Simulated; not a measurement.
# Hf4CuGa4, PBE: a self-consistent calculation at fixed positions

Program: an electronic-structure code (development build), plane waves with its own PAW datasets. The cell is a known structure type with other elements put in, then strained and with its atoms displaced. It was generated, and needn't be a real material.

## Input

Lengths are in Å, energies in eV and positions fractional. Keys for the starting density, mixing and convergence are left out.

```yaml
crystal:
  lattice:
    - [0.000332, 3.814407, -0.000439]
    - [4.928835, -1.906774, 0.000525]
    - [-1.932605, 1.907988, -8.274303]
  atoms:
    - { symbol: Hf, position: [0.110763, 0.835697, 0.608327] }
    - { symbol: Hf, position: [0.889356, 0.156354, 0.37651] }
    - { symbol: Hf, position: [0.763101, 0.340022, 0.839954] }
    - { symbol: Hf, position: [0.248762, 0.652643, 0.158955] }
    - { symbol: Cu, position: [0.99672, 0.00257, 0.999157] }
    - { symbol: Ga, position: [0.38318, 0.375287, 0.613677] }
    - { symbol: Ga, position: [0.618683, 0.609523, 0.383646] }
    - { symbol: Ga, position: [0.461193, 0.764117, 0.845379] }
    - { symbol: Ga, position: [0.539428, 0.227691, 0.158214] }
kpoints:
  mp_grid: { grid: [5, 4, 2], shift: [0.5, 0.0, 0.0] }
magnetization:
  spin_polarized: false
scf:
  occupations: { method: methfessel_paxton, width: 0.029 }
  lower_state_search: "off"
hamiltonian:
  pseudopotentials: { kind: paw }
  xc: pbe
basis:
  ecutwfc: 420
```

## Result

- Free energy: -84646.2391 eV per cell, -9405.1377 eV per atom (its zero depends on the PAW datasets)
- Energy extrapolated to zero smearing: -84646.2394 eV per cell
- Valence electrons: 175
- k-points at the start of the run: 22
- Spin: not polarised

Electrons near each atom are the smooth valence density's integral over a sphere (radii in Å: Hf 1.40, Cu 1.40, Ga 1.40). The spheres may overlap, only waves up to 11 Å⁻¹ are summed, and the values aren't ionic charges.

| Atom | Electrons |
|---|---|
| Hf 1 | 23.95 |
| Hf 2 | 24.01 |
| Hf 3 | 23.91 |
| Hf 4 | 23.94 |
| Cu 5 | 18.77 |
| Ga 6 | 12.63 |
| Ga 7 | 12.67 |
| Ga 8 | 12.56 |
| Ga 9 | 12.63 |

Long-wave Fourier components of the smooth valence density, as its integral over the cell times exp(-iG·r), in electrons:

| h k l | d, Å | Re | Im |
|---|---|---|---|
| 0 0 1 | 8.274 | 3.33 | -1.87 |
| 0 1 0 | 4.800 | 2.17 | -0.97 |
| 0 1 -1 | 4.635 | 2.75 | -0.54 |
| 0 0 2 | 4.137 | -1.77 | 0.73 |
| 0 1 1 | 3.794 | -1.36 | -1.59 |
| 0 1 -2 | 3.560 | -5.55 | 2.56 |
| 1 0 0 | 3.527 | 12.9 | 0.37 |
| 1 -1 1 | 3.527 | 9.45 | 2.79 |
| 1 0 1 | 3.408 | -7.83 | 1.31 |
| 1 -1 0 | 3.408 | -9.04 | 1.79 |
| 1 -1 2 | 3.103 | -2.40 | -2.77 |
| 1 0 -1 | 3.103 | -1.71 | 0.52 |
| 1 0 2 | 2.875 | -38.1 | -0.76 |
| 1 -1 -1 | 2.874 | -37.6 | 4.40 |

This state isn't known to be the ground state.
